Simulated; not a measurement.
# As2Au6S6, r2SCAN: a self-consistent calculation at fixed positions

Program: an electronic-structure code (development build), plane waves with its own PAW datasets. The cell is a known structure type with other elements put in, at an estimated volume. It was generated, and needn't be a real material.

## Input

Lengths are in Å, energies in eV and positions fractional. Keys for the starting density, mixing and convergence are left out.

```yaml
crystal:
  lattice:
    - [5.287859, 3.052946, 2.835947]
    - [-5.287859, 3.052946, 2.835947]
    - [0.0, -6.105892, 2.835947]
  atoms:
    - { symbol: As, position: [0.0, 0.0, 0.0] }
    - { symbol: As, position: [0.5, 0.5, 0.5] }
    - { symbol: Au, position: [0.481, 0.287, 0.937] }
    - { symbol: Au, position: [0.937, 0.481, 0.287] }
    - { symbol: Au, position: [0.287, 0.937, 0.481] }
    - { symbol: Au, position: [0.437, 0.787, 0.981] }
    - { symbol: Au, position: [0.787, 0.981, 0.437] }
    - { symbol: Au, position: [0.981, 0.437, 0.787] }
    - { symbol: S, position: [0.605, 0.26, 0.29] }
    - { symbol: S, position: [0.29, 0.605, 0.26] }
    - { symbol: S, position: [0.26, 0.29, 0.605] }
    - { symbol: S, position: [0.79, 0.76, 0.105] }
    - { symbol: S, position: [0.76, 0.105, 0.79] }
    - { symbol: S, position: [0.105, 0.79, 0.76] }
kpoints:
  mp_grid: { grid: [3, 3, 3], shift: [0.5, 0.5, 0.5] }
magnetization:
  spin_polarized: false
scf:
  occupations: { method: methfessel_paxton, width: 0.0446 }
  lower_state_search: "off"
hamiltonian:
  pseudopotentials: { kind: paw }
  xc: r2scan
basis:
  ecutwfc: 500
```

## Result

- Free energy: -94144.4185 eV per cell, -6724.6013 eV per atom (its zero depends on the PAW datasets)
- Energy extrapolated to zero smearing: -94144.4185 eV per cell
- Valence electrons: 180
- k-points at the start of the run: 6
- Spin: not polarised

Electrons near each atom are the smooth valence density's integral over a sphere (radii in Å: As 1.40, Au 1.40, S 1.32). The spheres may overlap, only waves up to 11 Å⁻¹ are summed, and the values aren't ionic charges.

| Atom | Electrons |
|---|---|
| As 1 | 14.23 |
| As 2 | 14.23 |
| Au 3 | 17.90 |
| Au 4 | 17.90 |
| Au 5 | 17.90 |
| Au 6 | 17.90 |
| Au 7 | 17.90 |
| Au 8 | 17.90 |
| S 9 | 5.51 |
| S 10 | 5.51 |
| S 11 | 5.51 |
| S 12 | 5.51 |
| S 13 | 5.51 |
| S 14 | 5.51 |

Long-wave Fourier components of the smooth valence density, as its integral over the cell times exp(-iG·r), in electrons:

| h k l | d, Å | Re | Im |
|---|---|---|---|
| 0 1 -1 | 5.288 | -12.8 | 0.00 |
| 1 0 -1 | 5.288 | -12.8 | 0.00 |
| 1 -1 0 | 5.288 | -12.8 | 0.00 |
| 0 1 1 | 3.858 | 9.54 | -1.86 |
| 1 0 1 | 3.858 | 9.54 | -1.86 |
| 1 1 0 | 3.858 | 9.54 | -1.86 |
| 2 -1 0 | 3.207 | -33.2 | 13.2 |
| 1 -2 0 | 3.207 | 33.2 | 13.2 |
| 2 0 -1 | 3.207 | 33.2 | -13.2 |
| 0 1 -2 | 3.207 | 33.2 | 13.2 |
| 0 2 -1 | 3.207 | -33.2 | 13.2 |
| 1 0 -2 | 3.207 | -33.2 | -13.2 |
| 2 0 0 | 3.117 | 30.6 | 32.0 |
| 0 0 2 | 3.117 | 30.6 | 32.0 |

This state isn't known to be the ground state.
